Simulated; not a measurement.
# Se2, a composed functional: a self-consistent calculation at fixed positions

Program: an electronic-structure code (development build), plane waves with its own PAW datasets. The system is an isolated atom, molecule or cluster in a periodic box.

## Input

Lengths are in Å, energies in eV and positions fractional. Keys for the starting density, mixing and convergence are left out.

```yaml
crystal:
  lattice:
    - [8.767714, 0.0, 0.0]
    - [0.0, 12.175931, 0.0]
    - [0.0, 0.0, 10.533301]
  atoms:
    - { symbol: Se, position: [0.457073, 0.514725, 0.431717] }
    - { symbol: Se, position: [0.399865, 0.358092, 0.606915] }
kpoints:
  mp_grid: { grid: [1, 1, 1], shift: [0.0, 0.0, 0.0] }
magnetization:
  spin_polarized: false
scf:
  occupations: { method: fermi_dirac }
  lower_state_search: "off"
hamiltonian:
  pseudopotentials: { kind: paw }
  xc: { exchange: { pbe: 0.24, rpbe: 0.76 }, correlation: vwn5 }
basis:
  ecutwfc: 420
```

## Result

- Free energy: -11023.2669 eV per cell, -5511.6334 eV per atom (its zero depends on the PAW datasets)
- Energy extrapolated to zero smearing: -11023.1282 eV per cell
- Valence electrons: 32
- k-points at the start of the run: 1
- Spin: not polarised

Electrons near each atom are the smooth valence density's integral over a sphere (radii in Å: Se 1.40). The spheres may overlap, only waves up to 11 Å⁻¹ are summed, and the values aren't ionic charges.

| Atom | Electrons |
|---|---|
| Se 1 | 14.52 |
| Se 2 | 14.52 |

Long-wave Fourier components of the smooth valence density, as its integral over the cell times exp(-iG·r), in electrons:

| h k l | d, Å | Re | Im |
|---|---|---|---|
| 0 1 0 | 12.176 | -25.3 | -10.7 |
| 0 0 1 | 10.533 | -26.1 | 3.18 |
| 1 0 0 | 8.768 | -26.8 | -12.9 |
| 0 1 1 | 7.966 | 28.6 | 8.18 |
| 0 1 -1 | 7.966 | 13.2 | 7.57 |
| 1 1 0 | 7.115 | 15.2 | 17.3 |
| 1 -1 0 | 7.115 | 27.9 | 1.39 |
| 1 0 1 | 6.739 | 25.7 | 8.74 |
| 1 0 -1 | 6.739 | 18.3 | 11.8 |
| 0 2 0 | 6.088 | 11.1 | 11.4 |
| 1 1 1 | 5.896 | -21.0 | -18.7 |
| 1 1 -1 | 5.896 | -5.55 | -8.10 |
| 1 -1 1 | 5.896 | -18.5 | 1.32 |
| 1 -1 -1 | 5.896 | -27.1 | -4.69 |

This state isn't known to be the ground state.
